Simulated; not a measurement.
# SeSm, r2SCAN +U: a self-consistent calculation at fixed positions

Program: an electronic-structure code (development build), plane waves with its own PAW datasets. The cell is a known structure type with other elements put in, then strained and with its atoms displaced. It was generated, and needn't be a real material.

## Input

Lengths are in Å, energies in eV and positions fractional. Keys for the starting density, mixing and convergence are left out.

```yaml
crystal:
  lattice:
    - [0.076328, 3.028211, 2.934487]
    - [3.163108, -0.017049, 3.027865]
    - [3.141695, 3.100176, 0.004364]
  atoms:
    - { symbol: Se, position: [0.46481, 0.479796, 0.582811] }
    - { symbol: Sm, position: [0.044449, 0.00772, 0.987437] }
kpoints:
  mp_grid: { grid: [5, 5, 5], shift: [0.0, 0.5, 0.0] }
magnetization:
  spin_polarized: false
scf:
  occupations: { method: fermi_dirac }
hamiltonian:
  pseudopotentials: { kind: paw }
  xc: r2scan
  hubbard:
    projectors: all-electron-ortho-atomic
    sites: [{ species: Sm, l: f, u_eff: 6.65 }]
basis:
  ecutwfc: 500
```

## Result

- Free energy: -13734.8323 eV per cell, -6867.4161 eV per atom (its zero depends on the PAW datasets)
- Energy extrapolated to zero smearing: -13734.8321 eV per cell
- Valence electrons: 32
- k-points at the start of the run: 63
- Spin: not polarised

Electrons near each atom are the smooth valence density's integral over a sphere (radii in Å: Se 1.40, Sm 1.40). The spheres may overlap, only waves up to 11 Å⁻¹ are summed, and the values aren't ionic charges.

| Atom | Electrons |
|---|---|
| Se 1 | 15.24 |
| Sm 2 | 13.84 |

Eigenvalues of the Hubbard occupation matrices (for one spin):

- Sm 2 4f: 0.00 0.00 0.00 0.00 0.98 0.99 0.99

Long-wave Fourier components of the smooth valence density, as the integral over the cell of the density times exp(-iG·r), in electrons:

| h k l | d, Å | Re | Im |
|---|---|---|---|
| 0 1 0 | 3.578 | -1.88 | -2.05 |
| 1 1 1 | 3.548 | -2.10 | -0.42 |
| 0 0 1 | 3.543 | -0.39 | 6.84 |
| 1 0 0 | 3.433 | -2.08 | -5.36 |
| 0 1 1 | 3.113 | 19.6 | -4.05 |
| 1 0 1 | 3.071 | 19.5 | -5.11 |
| 1 1 0 | 2.977 | 18.5 | 0.94 |
| 1 1 2 | 2.207 | 12.7 | -6.49 |
| 1 2 1 | 2.187 | 14.2 | -2.14 |
| 0 1 -1 | 2.170 | 12.6 | 4.30 |
| 1 -1 0 | 2.166 | 14.2 | -0.59 |
| 1 0 -1 | 2.117 | 11.5 | 3.51 |
| 2 1 1 | 2.106 | 13.1 | -2.48 |
| 1 2 2 | 1.888 | -1.52 | 2.87 |

This state isn't known to be the ground state. Spin polarisation was switched off, and a magnetic state may lie much lower.
